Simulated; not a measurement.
# AgI2, HSE06: a self-consistent calculation at fixed positions

Program: an electronic-structure code (development build), plane waves with its own PAW datasets. The cell is a known structure type with other elements put in, then strained and with its atoms displaced. It was generated, and needn't be a real material.

## Input

Lengths are in Å, energies in eV and positions fractional. Keys for the starting density, mixing and convergence are left out.

```yaml
crystal:
  lattice:
    - [2.063937, 3.632528, 0.011736]
    - [-2.048182, 3.623432, -0.011727]
    - [0.037921, 8.0e-06, 6.858915]
  atoms:
    - { symbol: Ag, position: [0.004309, 0.936408, 0.976901] }
    - { symbol: I, position: [0.353647, 0.348346, 0.272016] }
    - { symbol: I, position: [0.676216, 0.685886, 0.75379] }
kpoints:
  mp_grid: { grid: [3, 3, 2], shift: [0, 0, 0] }
magnetization:
  spin_polarized: false
scf:
  occupations: { method: fermi_dirac }
hamiltonian:
  pseudopotentials: { kind: paw }
  xc: hse06
basis:
  ecutwfc: 420
```

## Result

The hybrid ran on the mesh above. Its free energy and density were then corrected to a 5×5×3 mesh, by adding the change that a PBE run showed between the two meshes.

- Free energy: -22628.7741 eV per cell, -7542.9247 eV per atom (its zero depends on the PAW datasets)
- Valence electrons: 53
- k-points at the start of the run: 10
- Spin: not polarised

Electrons near each atom are the smooth valence density's integral over a sphere (radii in Å: Ag 1.40, I 1.40). The spheres may overlap, only waves up to 11 Å⁻¹ are summed, and the values aren't ionic charges.

| Atom | Electrons |
|---|---|
| Ag 1 | 17.97 |
| I 2 | 14.99 |
| I 3 | 15.07 |

Long-wave Fourier components of the smooth valence density, as its integral over the cell times exp(-iG·r), in electrons:

| h k l | d, Å | Re | Im |
|---|---|---|---|
| 0 0 1 | 6.859 | 15.4 | 2.62 |
| 1 1 0 | 3.628 | 2.19 | 7.39 |
| 1 0 0 | 3.584 | 1.89 | 0.77 |
| 0 1 0 | 3.571 | 1.75 | 6.68 |
| 0 0 2 | 3.429 | -8.76 | 7.56 |
| 1 1 -1 | 3.207 | -5.06 | 5.18 |
| 1 1 1 | 3.207 | 29.9 | 1.21 |
| 1 0 1 | 3.189 | -4.03 | 4.59 |
| 0 1 -1 | 3.180 | 31.7 | 2.80 |
| 1 0 -1 | 3.164 | 31.4 | -2.49 |
| 0 1 1 | 3.155 | -6.25 | 10.1 |
| 1 1 -2 | 2.492 | 20.5 | 0.51 |
| 1 1 2 | 2.492 | 14.5 | 4.51 |
| 1 0 2 | 2.490 | 20.6 | 0.20 |

This state isn't known to be the ground state.
